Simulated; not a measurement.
# BC2N, PBE: a self-consistent calculation at fixed positions

Program: an electronic-structure code (development build), plane waves with its own PAW datasets. The cell is strained, with displaced atoms. It was generated, and needn't be a real material.

## Input

Lengths are in Å, energies in eV and positions fractional. Keys for the starting density, mixing and convergence are left out.

```yaml
crystal:
  lattice:
    - [2.617071, -0.001516, -0.008967]
    - [-0.001501, 2.568053, 0.003372]
    - [-0.012723, 0.004833, 3.701795]
  atoms:
    - { symbol: B, position: [0.494283, 0.937783, 0.138729] }
    - { symbol: C, position: [0.98805, 0.989862, 0.855195] }
    - { symbol: C, position: [0.002108, 0.499175, 0.646228] }
    - { symbol: "N", position: [0.509021, 0.484658, 0.341527] }
kpoints:
  mp_grid: { grid: [7, 7, 5], shift: [0.0, 0.5, 0.5] }
magnetization:
  spin_polarized: false
scf:
  occupations: { method: fermi_dirac }
  lower_state_search: "off"
hamiltonian:
  pseudopotentials: { kind: paw }
  xc: pbe
basis:
  ecutwfc: 420
```

## Result

- Free energy: -1041.1899 eV per cell, -260.2975 eV per atom (its zero depends on the PAW datasets)
- Energy extrapolated to zero smearing: -1041.1894 eV per cell
- Valence electrons: 16
- k-points at the start of the run: 123
- Spin: not polarised

Electrons near each atom are the smooth valence density's integral over a sphere (radii in Å: B 1.15, C 1.06, N 1.02). The spheres may overlap, only waves up to 11 Å⁻¹ are summed, and the values aren't ionic charges.

| Atom | Electrons |
|---|---|
| B 1 | 4.37 |
| C 2 | 4.61 |
| C 3 | 4.27 |
| N 4 | 5.32 |

Long-wave Fourier components of the smooth valence density, as the integral over the cell of the density times exp(-iG·r), in electrons:

| h k l | d, Å | Re | Im |
|---|---|---|---|
| 0 0 1 | 3.702 | -0.72 | -0.17 |
| 1 0 0 | 2.617 | -0.14 | 0.26 |
| 0 1 0 | 2.568 | -1.64 | 0.27 |
| 1 0 -1 | 2.144 | 0.90 | -4.79 |
| 1 0 1 | 2.130 | 0.93 | 4.72 |
| 0 1 1 | 2.113 | 3.34 | 1.93 |
| 0 1 -1 | 2.107 | 3.45 | -1.20 |
| 0 0 2 | 1.851 | -1.38 | 1.33 |
| 1 -1 0 | 1.834 | 1.49 | -0.10 |
| 1 1 0 | 1.832 | 1.50 | 0.05 |
| 1 -1 -1 | 1.648 | 0.08 | 1.19 |
| 1 1 -1 | 1.644 | 0.12 | 1.02 |
| 1 1 1 | 1.640 | -0.17 | -1.07 |
| 1 -1 1 | 1.639 | -0.11 | -0.86 |

This state isn't known to be the ground state.
